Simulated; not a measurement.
# S4Pt2Rb4, r2SCAN: a self-consistent calculation at fixed positions

Program: an electronic-structure code (development build), plane waves with its own PAW datasets. The cell is a slab in vacuum. It was generated, and needn't be a real material.

## Input

Lengths are in Å, energies in eV and positions fractional. Keys for the starting density, mixing and convergence are left out.

```yaml
crystal:
  lattice:
    - [6.39282, 0.0, 0.0]
    - [-1.005198, -3.471442, 0.0]
    - [0.0, 0.0, 24.264204]
  atoms:
    - { symbol: S, position: [0.964199, 0.339595, 0.175098] }
    - { symbol: S, position: [0.21219, 0.905744, 0.422895] }
    - { symbol: S, position: [0.314459, 0.456897, 0.076497] }
    - { symbol: S, position: [0.574737, 0.066528, 0.325952] }
    - { symbol: Pt, position: [0.155301, 0.875372, 0.127566] }
    - { symbol: Pt, position: [0.38473, 0.518464, 0.376008] }
    - { symbol: Rb, position: [0.763459, 0.108721, 0.048607] }
    - { symbol: Rb, position: [0.020439, 0.827865, 0.291725] }
    - { symbol: Rb, position: [0.490105, 0.557784, 0.207001] }
    - { symbol: Rb, position: [0.810805, 0.284316, 0.4425] }
kpoints:
  mp_grid: { grid: [3, 5, 1], shift: [0.5, 0.5, 0.0] }
magnetization:
  spin_polarized: false
scf:
  occupations: { method: fermi_dirac }
  lower_state_search: "off"
hamiltonian:
  pseudopotentials: { kind: paw }
  xc: r2scan
basis:
  ecutwfc: 500
```

## Result

- Free energy: -41818.2887 eV per cell, -4181.8289 eV per atom (its zero depends on the PAW datasets)
- Energy extrapolated to zero smearing: -41818.2884 eV per cell
- Valence electrons: 96
- k-points at the start of the run: 8
- Spin: not polarised

Electrons near each atom are the smooth valence density's integral over a sphere (radii in Å: S 1.32, Pt 1.40, Rb 1.40). The spheres may overlap, only waves up to 11 Å⁻¹ are summed, and the values aren't ionic charges.

| Atom | Electrons |
|---|---|
| S 1 | 5.41 |
| S 2 | 5.43 |
| S 3 | 5.38 |
| S 4 | 5.38 |
| Pt 5 | 17.10 |
| Pt 6 | 17.07 |
| Rb 7 | 7.47 |
| Rb 8 | 7.48 |
| Rb 9 | 7.49 |
| Rb 10 | 7.50 |

Long-wave Fourier components of the smooth valence density, as its integral over the cell times exp(-iG·r), in electrons:

| h k l | d, Å | Re | Im |
|---|---|---|---|
| 0 0 1 | 24.264 | -0.10 | -64.4 |
| 0 0 2 | 12.132 | -1.83 | 0.68 |
| 0 0 3 | 8.088 | 0.26 | -34.9 |
| 1 0 0 | 6.141 | -0.20 | -17.6 |
| 0 0 4 | 6.066 | -28.1 | 1.89 |
| 1 0 1 | 5.953 | -4.50 | -0.44 |
| 1 0 -1 | 5.953 | 25.2 | -2.12 |
| 1 0 2 | 5.479 | -2.12 | -12.3 |
| 1 0 -2 | 5.479 | 4.45 | 20.9 |
| 1 0 3 | 4.891 | -26.9 | 4.84 |
| 1 0 -3 | 4.891 | -1.18 | 3.30 |
| 0 0 5 | 4.853 | 3.18 | 5.91 |
| 1 0 4 | 4.316 | 5.17 | 25.8 |
| 1 0 -4 | 4.316 | 1.58 | 23.0 |

This state isn't known to be the ground state.
